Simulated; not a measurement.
# Li4C2O6, r2SCAN: a self-consistent calculation at fixed positions

Program: an electronic-structure code (development build), plane waves with its own PAW datasets. The cell is a slab in vacuum. It was generated, and needn't be a real material.

## Input

Lengths are in Å, energies in eV and positions fractional. Keys for the starting density, mixing and convergence are left out.

```yaml
crystal:
  lattice:
    - [4.951141, 0.0, 0.0]
    - [2.320605, 4.296282, 0.0]
    - [0.0, 0.0, 20.69150011]
  atoms:
    - { symbol: Li, position: [0.689292, 0.79583, 0.4107967] }
    - { symbol: Li, position: [0.386631, 0.445603, 0.45232247] }
    - { symbol: Li, position: [0.660503, 0.465752, 0.5892033] }
    - { symbol: Li, position: [0.919562, 0.844377, 0.5481603] }
    - { symbol: C, position: [0.322486, 0.141623, 0.57768576] }
    - { symbol: C, position: [0.017271, 0.159372, 0.42979129] }
    - { symbol: O, position: [0.581414, 0.903629, 0.56059554] }
    - { symbol: O, position: [0.753928, 0.399904, 0.43198644] }
    - { symbol: O, position: [0.329749, 0.407939, 0.54829016] }
    - { symbol: O, position: [0.031782, 0.159575, 0.58707339] }
    - { symbol: O, position: [0.033284, 0.899391, 0.44675041] }
    - { symbol: O, position: [0.302579, 0.139521, 0.42134621] }
kpoints:
  mp_grid: { grid: [4, 4, 1], shift: [0.5, 0.5, 0.0] }
magnetization:
  spin_polarized: false
scf:
  occupations: { method: gaussian, width: 0.0423 }
  lower_state_search: "off"
hamiltonian:
  pseudopotentials: { kind: paw }
  xc: r2scan
efield:
  axis: 3
  dipole_correction: true
  amplitude: 0.261
basis:
  ecutwfc: 500
```

## Result

- Free energy: -4740.3545 eV per cell, -395.0295 eV per atom (its zero depends on the PAW datasets)
- Energy extrapolated to zero smearing: -4740.3545 eV per cell
- Valence electrons: 56
- k-points at the start of the run: 8
- Spin: not polarised

Electrons near each atom are the smooth valence density's integral over a sphere (radii in Å: Li 1.40, C 1.06, O 0.95). The spheres may overlap, only waves up to 11 Å⁻¹ are summed, and the values aren't ionic charges.

| Atom | Electrons |
|---|---|
| Li 1 | 3.42 |
| Li 2 | 3.97 |
| Li 3 | 3.62 |
| Li 4 | 4.26 |
| C 5 | 4.91 |
| C 6 | 5.67 |
| O 7 | 5.98 |
| O 8 | 6.03 |
| O 9 | 5.79 |
| O 10 | 5.81 |
| O 11 | 6.00 |
| O 12 | 5.88 |

Long-wave Fourier components of the smooth valence density, as its integral over the cell times exp(-iG·r), in electrons:

| h k l | d, Å | Re | Im |
|---|---|---|---|
| 0 0 1 | 20.692 | -50.4 | -0.03 |
| 0 0 2 | 10.346 | 35.2 | 0.21 |
| 0 0 3 | 6.897 | -14.7 | -0.55 |
| 0 0 4 | 5.173 | -5.61 | 0.92 |
| 1 0 0 | 4.356 | 1.44 | -3.31 |
| 0 1 0 | 4.296 | 6.94 | -10.1 |
| 1 0 1 | 4.263 | -0.43 | 1.71 |
| 1 0 -1 | 4.263 | -1.88 | 4.53 |
| 1 1 0 | 4.223 | -1.63 | -4.81 |
| 0 1 1 | 4.207 | -5.60 | 8.95 |
| 0 1 -1 | 4.207 | -6.42 | 8.41 |
| 0 0 5 | 4.138 | 21.2 | -1.07 |
| 1 1 1 | 4.137 | 0.30 | 1.82 |
| 1 1 -1 | 4.137 | 2.13 | 4.93 |

This state isn't known to be the ground state.
